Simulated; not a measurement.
# CsCl, PBE with spin-orbit coupling: a self-consistent calculation at fixed positions

Program: an electronic-structure code (development build), plane waves with its own PAW datasets. The cell is a known structure type with other elements put in, at an estimated volume. It was generated, and needn't be a real material.

## Input

Lengths are in Å, energies in eV and positions fractional. Keys for the starting density, mixing and convergence are left out.

```yaml
crystal:
  lattice:
    - [3.831344, 0.0, 0.0]
    - [0.0, 3.831344, 0.0]
    - [0.0, 0.0, 3.831344]
  atoms:
    - { symbol: Cs, position: [0.0, 0.0, 0.0] }
    - { symbol: Cl, position: [0.5, 0.5, 0.5] }
kpoints:
  mp_grid: { grid: [5, 5, 5], shift: [0.5, 0.5, 0.5] }
magnetization:
  noncollinear: true
  spin_orbit: true
scf:
  occupations: { method: fermi_dirac }
hamiltonian:
  pseudopotentials: { kind: paw_fr }
  xc: pbe
basis:
  ecutwfc: 420
```

## Result

- Free energy: -6758.0472 eV per cell, -3379.0236 eV per atom (its zero depends on the PAW datasets)
- Energy extrapolated to zero smearing: -6758.0472 eV per cell
- Valence electrons: 16
- k-points at the start of the run: 10
- Spin: spinor wavefunctions, with every site's spin moment under 0.01 μB

Electrons near each atom are the smooth valence density's integral over a sphere (radii in Å: Cs 1.40, Cl 1.28). The spheres may overlap, only waves up to 11 Å⁻¹ are summed, and the values aren't ionic charges.

| Atom | Electrons |
|---|---|
| Cs 1 | 6.74 |
| Cl 2 | 6.27 |

Long-wave Fourier components of the smooth valence density, as its integral over the cell times exp(-iG·r), in electrons:

| h k l | d, Å | Re | Im |
|---|---|---|---|
| 0 0 1 | 3.831 | -0.28 | 0.00 |
| 0 1 0 | 3.831 | -0.28 | 0.00 |
| 1 0 0 | 3.831 | -0.28 | 0.00 |
| 0 1 1 | 2.709 | 5.39 | 0.00 |
| 0 1 -1 | 2.709 | 5.39 | 0.00 |
| 1 0 1 | 2.709 | 5.39 | 0.00 |
| 1 0 -1 | 2.709 | 5.39 | 0.00 |
| 1 1 0 | 2.709 | 5.39 | 0.00 |
| 1 -1 0 | 2.709 | 5.39 | 0.00 |
| 1 1 1 | 2.212 | -0.71 | 0.00 |
| 1 1 -1 | 2.212 | -0.71 | 0.00 |
| 1 -1 1 | 2.212 | -0.71 | 0.00 |
| 1 -1 -1 | 2.212 | -0.71 | 0.00 |
| 0 0 2 | 1.916 | 1.56 | 0.00 |

This state isn't known to be the ground state.
